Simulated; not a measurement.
# I6Tl2Pb2, PBE: a self-consistent calculation at fixed positions

Program: an electronic-structure code (development build), plane waves with its own PAW datasets. The cell is strained, with displaced atoms. It was generated, and needn't be a real material.

## Input

Lengths are in Å, energies in eV and positions fractional. Keys for the starting density, mixing and convergence are left out.

```yaml
crystal:
  lattice:
    - [4.486502, -0.017734, -0.041781]
    - [2.271789, -7.356118, -0.107237]
    - [0.107113, -0.137563, -11.470535]
  atoms:
    - { symbol: I, position: [0.927871, 0.152756, 0.752647] }
    - { symbol: I, position: [0.073916, 0.842425, 0.249689] }
    - { symbol: Tl, position: [0.246472, 0.510132, 0.752276] }
    - { symbol: Tl, position: [0.76061, 0.496885, 0.247077] }
    - { symbol: I, position: [0.646235, 0.714581, 0.944221] }
    - { symbol: I, position: [0.348979, 0.285358, 0.43881] }
    - { symbol: I, position: [0.365571, 0.290989, 0.055655] }
    - { symbol: I, position: [0.658162, 0.725038, 0.557036] }
    - { symbol: Pb, position: [0.00216, 0.000988, 0.001984] }
    - { symbol: Pb, position: [0.00465, 0.996631, 0.498679] }
kpoints:
  mp_grid: { grid: [4, 3, 2], shift: [0.0, 0.5, 0.0] }
magnetization:
  spin_polarized: false
scf:
  occupations: { method: fermi_dirac }
  lower_state_search: "off"
hamiltonian:
  pseudopotentials: { kind: paw }
  xc: pbe
basis:
  ecutwfc: 420
```

## Result

- Free energy: -91784.5767 eV per cell, -9178.4577 eV per atom (its zero depends on the PAW datasets)
- Energy extrapolated to zero smearing: -91784.5767 eV per cell
- Valence electrons: 156
- k-points at the start of the run: 14
- Spin: not polarised

Electrons near each atom are the smooth valence density's integral over a sphere (radii in Å: I 1.40, Tl 1.40, Pb 1.40). The spheres may overlap, only waves up to 11 Å⁻¹ are summed, and the values aren't ionic charges.

| Atom | Electrons |
|---|---|
| I 1 | 15.12 |
| I 2 | 15.13 |
| Tl 3 | 11.14 |
| Tl 4 | 11.16 |
| I 5 | 15.11 |
| I 6 | 15.11 |
| I 7 | 15.10 |
| I 8 | 15.12 |
| Pb 9 | 11.89 |
| Pb 10 | 11.90 |

Long-wave Fourier components of the smooth valence density, as the integral over the cell of the density times exp(-iG·r), in electrons:

| h k l | d, Å | Re | Im |
|---|---|---|---|
| 0 0 1 | 11.467 | 0.95 | -0.66 |
| 0 1 0 | 7.346 | 5.87 | 1.23 |
| 0 1 1 | 6.253 | 1.59 | 0.08 |
| 0 1 -1 | 6.120 | -4.81 | -1.42 |
| 0 0 2 | 5.733 | 16.0 | 0.83 |
| 0 1 2 | 4.572 | 17.4 | -0.02 |
| 0 1 -2 | 4.469 | 14.4 | 0.31 |
| 1 1 0 | 4.299 | 8.41 | 1.79 |
| 1 0 0 | 4.281 | 12.6 | 0.37 |
| 1 1 1 | 4.059 | 10.5 | -0.11 |
| 1 0 1 | 4.025 | -9.02 | 0.48 |
| 1 0 -1 | 3.997 | 5.90 | 0.37 |
| 1 1 -1 | 3.993 | -5.35 | -0.47 |
| 0 0 3 | 3.822 | -0.15 | -0.96 |

This state isn't known to be the ground state.
